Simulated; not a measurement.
# NdSi2, r2SCAN: a self-consistent calculation at fixed positions

Program: an electronic-structure code (development build), plane waves with its own PAW datasets. The cell is a crystal's, with a point defect. It was generated, and needn't be a real material.

## Input

Lengths are in Å, energies in eV and positions fractional. Keys for the starting density, mixing and convergence are left out.

```yaml
crystal:
  lattice:
    - [0.052155, 3.563135, -0.015262]
    - [3.388572, 0.052155, -0.014813]
    - [1.738533, 1.826367, -4.285809]
  atoms:
    - { symbol: Nd, position: [0.014646, 0.970043, 0.039746] }
    - { symbol: Si, position: [0.243793, 0.241166, 0.386258] }
    - { symbol: Si, position: [0.667402, 0.572969, 0.707626] }
kpoints:
  mp_grid: { grid: [6, 6, 4], shift: [0.0, 0.0, 0.0] }
magnetization:
  spin_polarized: false
scf:
  occupations: { method: tetrahedron }
  lower_state_search: standard
hamiltonian:
  pseudopotentials: { kind: paw }
  xc: r2scan
basis:
  ecutwfc: 500
```

## Result

- Free energy: -8619.7438 eV per cell, -2873.2479 eV per atom (its zero depends on the PAW datasets)
- Valence electrons: 22
- k-points at the start of the run: 76
- Spin: not polarised

Electrons near each atom are the smooth valence density's integral over a sphere (radii in Å: Nd 1.40, Si 1.40). The spheres may overlap, only waves up to 11 Å⁻¹ are summed, and the values aren't ionic charges.

| Atom | Electrons |
|---|---|
| Nd 1 | 12.00 |
| Si 2 | 3.48 |
| Si 3 | 3.48 |

Long-wave Fourier components of the smooth valence density, as its integral over the cell times exp(-iG·r), in electrons:

| h k l | d, Å | Re | Im |
|---|---|---|---|
| 0 0 1 | 4.271 | 6.86 | -1.63 |
| 1 0 1 | 3.297 | 4.93 | -2.49 |
| 1 0 0 | 3.278 | 6.69 | -0.90 |
| 0 1 1 | 3.158 | 5.87 | -0.85 |
| 0 1 0 | 3.140 | 5.79 | 0.53 |
| 1 1 1 | 2.492 | 5.67 | -0.16 |
| 1 -1 0 | 2.419 | 5.22 | -1.53 |
| 1 0 2 | 2.233 | 3.56 | -2.28 |
| 1 0 -1 | 2.215 | 4.16 | 0.84 |
| 0 1 2 | 2.189 | 3.93 | -1.14 |
| 0 1 -1 | 2.171 | 3.53 | 1.80 |
| 1 1 2 | 2.164 | 3.33 | -1.40 |
| 1 1 0 | 2.141 | 3.47 | 0.25 |
| 0 0 2 | 2.135 | 3.03 | -1.63 |

This state isn't known to be the ground state.
